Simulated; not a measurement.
# MoF6CoSr2, PBE: a self-consistent calculation at fixed positions

Program: an electronic-structure code (development build), plane waves with its own PAW datasets. The cell is a known structure type with other elements put in, at an estimated volume. It was generated, and needn't be a real material.

## Input

Lengths are in Å, energies in eV and positions fractional. Keys for the starting density, mixing and convergence are left out.

```yaml
crystal:
  lattice:
    - [0.0, 4.126979, 4.126979]
    - [4.126979, 0.0, 4.126979]
    - [4.126979, 4.126979, 0.0]
  atoms:
    - { symbol: Mo, position: [0.0, 0.0, 0.0] }
    - { symbol: F, position: [0.75, 0.25, 0.25] }
    - { symbol: F, position: [0.25, 0.75, 0.25] }
    - { symbol: F, position: [0.25, 0.75, 0.75] }
    - { symbol: F, position: [0.75, 0.25, 0.75] }
    - { symbol: F, position: [0.25, 0.25, 0.75] }
    - { symbol: F, position: [0.75, 0.75, 0.25] }
    - { symbol: Co, position: [0.5, 0.5, 0.5] }
    - { symbol: Sr, position: [0.25, 0.25, 0.25] }
    - { symbol: Sr, position: [0.75, 0.75, 0.75] }
kpoints:
  mp_grid: { grid: [4, 4, 4], shift: [0.0, 0.0, 0.0] }
magnetization:
  spin_polarized: false
scf:
  occupations: { method: fermi_dirac, width: 0.0762 }
  lower_state_search: "off"
hamiltonian:
  pseudopotentials: { kind: paw }
  xc: pbe
basis:
  ecutwfc: 420
```

## Result

- Free energy: -22021.7304 eV per cell, -2202.1730 eV per atom (its zero depends on the PAW datasets)
- Energy extrapolated to zero smearing: -22021.5338 eV per cell
- Valence electrons: 93
- k-points at the start of the run: 8
- Spin: not polarised

Electrons near each atom are the smooth valence density's integral over a sphere (radii in Å: Mo 1.40, F 0.96, Co 1.39, Sr 1.40). The spheres may overlap, only waves up to 11 Å⁻¹ are summed, and the values aren't ionic charges.

| Atom | Electrons |
|---|---|
| Mo 1 | 13.16 |
| F 2 | 6.74 |
| F 3 | 6.74 |
| F 4 | 6.74 |
| F 5 | 6.74 |
| F 6 | 6.74 |
| F 7 | 6.74 |
| Co 8 | 16.78 |
| Sr 9 | 7.96 |
| Sr 10 | 7.96 |

Long-wave Fourier components of the smooth valence density, as its integral over the cell times exp(-iG·r), in electrons:

| h k l | d, Å | Re | Im |
|---|---|---|---|
| 0 0 1 | 4.765 | -4.06 | 0.00 |
| 0 1 0 | 4.765 | -4.06 | 0.00 |
| 1 0 0 | 4.765 | -4.06 | 0.00 |
| 1 1 1 | 4.765 | -4.06 | 0.00 |
| 0 1 1 | 4.127 | 24.4 | 0.00 |
| 1 0 1 | 4.127 | 24.4 | 0.00 |
| 1 1 0 | 4.127 | 24.4 | 0.00 |
| 1 2 1 | 2.918 | 18.3 | 0.00 |
| 2 1 1 | 2.918 | 18.3 | 0.00 |
| 0 1 -1 | 2.918 | 18.3 | 0.00 |
| 1 0 -1 | 2.918 | 18.3 | 0.00 |
| 1 1 2 | 2.918 | 18.3 | 0.00 |
| 1 -1 0 | 2.918 | 18.3 | 0.00 |
| 0 1 2 | 2.489 | -5.13 | 0.00 |

This state isn't known to be the ground state.
